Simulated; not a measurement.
# Sr2SbMnO5N, BLYP: a self-consistent calculation at fixed positions

Program: an electronic-structure code (development build), plane waves with its own PAW datasets. The cell is a crystal's, with a point defect. It was generated, and needn't be a real material.

## Input

Lengths are in Å, energies in eV and positions fractional. Keys for the starting density, mixing and convergence are left out.

```yaml
crystal:
  lattice:
    - [-0.002917, 5.376494, 0.016373]
    - [5.361199, -0.002917, 0.099447]
    - [2.606805, 2.674879, -4.012214]
  atoms:
    - { symbol: Sr, position: [0.268797, 0.749471, 0.480063] }
    - { symbol: Sr, position: [0.800241, 0.252601, 0.476991] }
    - { symbol: Sb, position: [0.999236, 0.945827, 0.98426] }
    - { symbol: Mn, position: [0.472573, 0.463283, 0.041514] }
    - { symbol: O, position: [0.761807, 0.755028, 0.486157] }
    - { symbol: "N", position: [0.216155, 0.221948, 0.555411] }
    - { symbol: O, position: [0.26249, 0.262795, 0.946229] }
    - { symbol: O, position: [0.219844, 0.755575, 0.013109] }
    - { symbol: O, position: [0.762706, 0.749175, 0.9908] }
    - { symbol: O, position: [0.75473, 0.2923, 0.930382] }
kpoints:
  mp_grid: { grid: [4, 4, 5], shift: [0.5, 0.5, 0.0] }
magnetization:
  spin_polarized: false
scf:
  occupations: { method: fermi_dirac, width: 0.0119 }
  lower_state_search: "off"
hamiltonian:
  pseudopotentials: { kind: paw }
  xc: blyp
basis:
  ecutwfc: 420
```

## Result

- Free energy: -20749.0119 eV per cell, -2074.9012 eV per atom (its zero depends on the PAW datasets)
- Energy extrapolated to zero smearing: -20749.0084 eV per cell
- Valence electrons: 85
- k-points at the start of the run: 40
- Spin: not polarised

Electrons near each atom are the smooth valence density's integral over a sphere (radii in Å: Sr 1.40, Sb 1.40, Mn 1.40, O 0.95, N 1.02). The spheres may overlap, only waves up to 11 Å⁻¹ are summed, and the values aren't ionic charges.

| Atom | Electrons |
|---|---|
| Sr 1 | 8.12 |
| Sr 2 | 8.17 |
| Sb 3 | 16.17 |
| Mn 4 | 15.28 |
| O 5 | 5.70 |
| N 6 | 5.10 |
| O 7 | 5.70 |
| O 8 | 6.14 |
| O 9 | 6.07 |
| O 10 | 5.72 |

Long-wave Fourier components of the smooth valence density, as its integral over the cell times exp(-iG·r), in electrons:

| h k l | d, Å | Re | Im |
|---|---|---|---|
| 0 1 0 | 4.552 | -2.29 | 2.17 |
| 1 0 0 | 4.498 | 2.90 | -1.20 |
| 1 0 1 | 4.473 | -1.72 | 1.02 |
| 0 1 1 | 4.402 | 1.42 | 4.26 |
| 0 0 1 | 4.068 | 20.5 | 1.06 |
| 1 -1 0 | 3.798 | 19.2 | -4.40 |
| 1 1 1 | 3.793 | 18.2 | 7.44 |
| 1 1 0 | 2.817 | 17.6 | 4.48 |
| 1 -1 1 | 2.806 | 19.1 | -6.92 |
| 1 -1 -1 | 2.747 | 17.4 | -7.40 |
| 1 1 2 | 2.734 | 17.3 | 4.10 |
| 2 0 1 | 2.688 | 16.2 | -3.77 |
| 0 2 1 | 2.679 | 13.7 | 8.70 |
| 0 1 -1 | 2.456 | -6.53 | -2.49 |

This state isn't known to be the ground state.
